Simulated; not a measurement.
# In4Ni2S8, PBE: a self-consistent calculation at fixed positions

Program: an electronic-structure code (development build), plane waves with its own PAW datasets. The cell is strained, with displaced atoms. It was generated, and needn't be a real material.

## Input

Lengths are in Å, energies in eV and positions fractional. Keys for the starting density, mixing and convergence are left out.

```yaml
crystal:
  lattice:
    - [0.116081, 5.235587, 5.173945]
    - [5.253408, 0.008554, 5.281473]
    - [5.34291, 5.432616, -0.080948]
  atoms:
    - { symbol: In, position: [0.635984, 0.626438, 0.602102] }
    - { symbol: In, position: [0.119547, 0.632427, 0.611593] }
    - { symbol: In, position: [0.61535, 0.621739, 0.145139] }
    - { symbol: In, position: [0.597339, 0.131568, 0.635694] }
    - { symbol: Ni, position: [0.009022, 0.014855, 0.969442] }
    - { symbol: Ni, position: [0.218417, 0.27067, 0.264398] }
    - { symbol: S, position: [0.393928, 0.380944, 0.380251] }
    - { symbol: S, position: [0.39767, 0.883652, 0.859548] }
    - { symbol: S, position: [0.402365, 0.379295, 0.851637] }
    - { symbol: S, position: [0.86321, 0.40535, 0.863947] }
    - { symbol: S, position: [0.849262, 0.366901, 0.39839] }
    - { symbol: S, position: [0.864122, 0.868482, 0.859339] }
    - { symbol: S, position: [0.414677, 0.82563, 0.381084] }
    - { symbol: S, position: [0.852382, 0.874095, 0.409472] }
kpoints:
  mp_grid: { grid: [3, 3, 3], shift: [0.0, 0.5, 0.5] }
magnetization:
  spin_polarized: false
scf:
  occupations: { method: fermi_dirac }
  lower_state_search: "off"
hamiltonian:
  pseudopotentials: { kind: paw }
  xc: pbe
basis:
  ecutwfc: 420
```

## Result

- Free energy: -41289.8485 eV per cell, -2949.2749 eV per atom (its zero depends on the PAW datasets)
- Energy extrapolated to zero smearing: -41289.5961 eV per cell
- Valence electrons: 136
- k-points at the start of the run: 14
- Spin: not polarised

Electrons near each atom are the smooth valence density's integral over a sphere (radii in Å: In 1.40, Ni 1.38, S 1.32). The spheres may overlap, only waves up to 11 Å⁻¹ are summed, and the values aren't ionic charges.

| Atom | Electrons |
|---|---|
| In 1 | 11.69 |
| In 2 | 11.55 |
| In 3 | 11.63 |
| In 4 | 11.71 |
| Ni 5 | 17.22 |
| Ni 6 | 17.24 |
| S 7 | 5.45 |
| S 8 | 5.40 |
| S 9 | 5.34 |
| S 10 | 5.34 |
| S 11 | 5.49 |
| S 12 | 5.34 |
| S 13 | 5.51 |
| S 14 | 5.39 |

Long-wave Fourier components of the smooth valence density, as its integral over the cell times exp(-iG·r), in electrons:

| h k l | d, Å | Re | Im |
|---|---|---|---|
| 0 0 1 | 6.235 | -5.95 | 3.03 |
| 1 1 1 | 6.111 | -0.71 | -0.71 |
| 0 1 0 | 6.097 | -3.11 | -0.82 |
| 1 0 0 | 5.934 | -0.31 | 1.17 |
| 1 0 1 | 5.324 | 1.29 | 0.06 |
| 1 1 0 | 5.266 | -1.11 | -3.50 |
| 0 1 1 | 5.237 | 4.55 | 5.32 |
| 0 1 -1 | 3.813 | 29.4 | -9.44 |
| 1 1 2 | 3.809 | 29.8 | 2.94 |
| 1 2 1 | 3.725 | 29.8 | -4.77 |
| 1 0 -1 | 3.702 | 28.7 | -1.90 |
| 2 1 1 | 3.679 | 29.3 | 2.63 |
| 1 -1 0 | 3.663 | 29.4 | 3.20 |
| 1 0 2 | 3.268 | 24.4 | 28.1 |

This state isn't known to be the ground state.
